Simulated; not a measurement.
# Mn2Sb2Se4I2, PBE: a self-consistent calculation at fixed positions

Program: an electronic-structure code (development build), plane waves with its own PAW datasets. The cell is a known structure type with other elements put in, then strained and with its atoms displaced. It was generated, and needn't be a real material.

## Input

Lengths are in Å, energies in eV and positions fractional. Keys for the starting density, mixing and convergence are left out.

```yaml
crystal:
  lattice:
    - [-0.063331, 4.025752, -0.090813]
    - [6.757998, -2.117051, -0.004529]
    - [0.253175, 0.22325, -9.732546]
  atoms:
    - { symbol: Mn, position: [0.012118, 0.000999, 0.51972] }
    - { symbol: Sb, position: [0.286747, 0.592153, 0.823354] }
    - { symbol: Sb, position: [0.688167, 0.417775, 0.203284] }
    - { symbol: Se, position: [0.021821, 0.845644, 0.740055] }
    - { symbol: Se, position: [0.98523, 0.117838, 0.221417] }
    - { symbol: I, position: [0.378162, 0.770872, 0.443885] }
    - { symbol: I, position: [0.595735, 0.263579, 0.582465] }
    - { symbol: Se, position: [0.418827, 0.700236, 0.034015] }
    - { symbol: Se, position: [0.679279, 0.294744, 0.995517] }
    - { symbol: Mn, position: [0.066298, 0.945926, 0.990701] }
kpoints:
  mp_grid: { grid: [5, 3, 2], shift: [0.5, 0.0, 0.5] }
magnetization:
  spin_polarized: false
scf:
  occupations: { method: fermi_dirac }
  lower_state_search: "off"
hamiltonian:
  pseudopotentials: { kind: paw }
  xc: pbe
basis:
  ecutwfc: 420
```

## Result

- Free energy: -57664.7320 eV per cell, -5766.4732 eV per atom (its zero depends on the PAW datasets)
- Energy extrapolated to zero smearing: -57664.4941 eV per cell
- Valence electrons: 158
- k-points at the start of the run: 15
- Spin: not polarised

Electrons near each atom are the smooth valence density's integral over a sphere (radii in Å: Mn 1.40, Sb 1.40, Se 1.40, I 1.40). The spheres may overlap, only waves up to 11 Å⁻¹ are summed, and the values aren't ionic charges.

| Atom | Electrons |
|---|---|
| Mn 1 | 14.38 |
| Sb 2 | 13.24 |
| Sb 3 | 13.17 |
| Se 4 | 15.13 |
| Se 5 | 14.89 |
| I 6 | 15.11 |
| I 7 | 15.08 |
| Se 8 | 15.29 |
| Se 9 | 15.24 |
| Mn 10 | 14.14 |

Long-wave Fourier components of the smooth valence density, as its integral over the cell times exp(-iG·r), in electrons:

| h k l | d, Å | Re | Im |
|---|---|---|---|
| 0 0 1 | 9.723 | 13.4 | 1.56 |
| 0 1 0 | 6.720 | 15.5 | 7.12 |
| 0 1 1 | 5.620 | -33.9 | 2.57 |
| 0 1 -1 | 5.441 | 2.01 | 1.30 |
| 0 0 2 | 4.861 | 25.2 | -13.0 |
| 0 1 2 | 4.005 | -8.90 | -0.15 |
| 1 -1 0 | 3.887 | 2.15 | -10.5 |
| 0 1 -2 | 3.876 | 35.8 | 8.59 |
| 1 0 0 | 3.818 | 5.91 | -3.09 |
| 1 -1 1 | 3.653 | 10.7 | 0.13 |
| 1 0 1 | 3.621 | 12.4 | 5.82 |
| 1 -1 -1 | 3.567 | -13.9 | 3.96 |
| 1 0 -1 | 3.491 | -13.9 | -2.02 |
| 0 2 0 | 3.360 | -15.6 | 9.81 |

This state isn't known to be the ground state.
